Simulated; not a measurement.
# Al3O4H2, a composed functional: a self-consistent calculation at fixed positions

Program: an electronic-structure code (development build), plane waves with its own PAW datasets. The cell is a crystal's, with a point defect. It was generated, and needn't be a real material.

## Input

Lengths are in Å, energies in eV and positions fractional. Keys for the starting density, mixing and convergence are left out.

```yaml
crystal:
  lattice:
    - [4.907024, 0.016445, 0.030144]
    - [0.014741, 4.42992, 0.005301]
    - [0.018115, 0.003554, 2.978004]
  atoms:
    - { symbol: Al, position: [0.981416, 0.295395, 0.984112] }
    - { symbol: Al, position: [0.492107, 0.715684, 0.527664] }
    - { symbol: O, position: [0.338564, 0.494901, 0.010609] }
    - { symbol: O, position: [0.840351, 0.498417, 0.497755] }
    - { symbol: O, position: [0.644637, 0.01076, 0.004216] }
    - { symbol: O, position: [0.137127, 0.991654, 0.494079] }
    - { symbol: H, position: [0.515636, 0.199906, 0.003569] }
    - { symbol: H, position: [0.016435, 0.809472, 0.492634] }
    - { symbol: Al, position: [0.561806, 0.233384, 0.479338] }
kpoints:
  mp_grid: { grid: [4, 4, 6], shift: [0.0, 0.0, 0.0] }
magnetization:
  spin_polarized: false
scf:
  occupations: { method: gaussian, width: 0.0107 }
  lower_state_search: "off"
hamiltonian:
  pseudopotentials: { kind: paw }
  xc:
    exchange: { pbe: { weight: 1.0, kappa: 1.188, mu: 0.1336 } }
    correlation: pbesol
total_charge: 2
basis:
  ecutwfc: 420
```

## Result

- Free energy: -3881.7931 eV per cell, -431.3103 eV per atom (its zero depends on the PAW datasets)
- Energy extrapolated to zero smearing: -3881.7930 eV per cell
- Valence electrons: 33
- k-points at the start of the run: 52
- Spin: not polarised

Electrons near each atom are the smooth valence density's integral over a sphere (radii in Å: Al 1.40, O 0.95, H 0.66). The spheres may overlap, only waves up to 11 Å⁻¹ are summed, and the values aren't ionic charges.

| Atom | Electrons |
|---|---|
| Al 1 | 2.98 |
| Al 2 | 3.05 |
| O 3 | 5.71 |
| O 4 | 5.83 |
| O 5 | 5.92 |
| O 6 | 5.77 |
| H 7 | 1.07 |
| H 8 | 0.95 |
| Al 9 | 4.28 |

Long-wave Fourier components of the smooth valence density, as its integral over the cell times exp(-iG·r), in electrons:

| h k l | d, Å | Re | Im |
|---|---|---|---|
| 1 0 0 | 4.907 | -1.14 | 0.70 |
| 0 1 0 | 4.430 | -0.02 | -1.60 |
| 1 1 0 | 3.299 | 1.01 | 0.97 |
| 1 -1 0 | 3.277 | -0.74 | -0.89 |
| 0 0 1 | 2.978 | -0.62 | -0.62 |
| 1 0 1 | 2.560 | -9.74 | -0.55 |
| 1 0 -1 | 2.532 | -9.30 | -0.71 |
| 0 1 1 | 2.474 | -0.04 | -1.42 |
| 0 1 -1 | 2.469 | 0.01 | -1.48 |
| 2 0 0 | 2.453 | -3.55 | -0.84 |
| 1 1 1 | 2.221 | -0.82 | 11.2 |
| 0 2 0 | 2.215 | 13.2 | 0.28 |
| 1 -1 1 | 2.211 | -0.75 | 10.8 |
| 1 1 -1 | 2.200 | -1.16 | 11.3 |

This state isn't known to be the ground state.
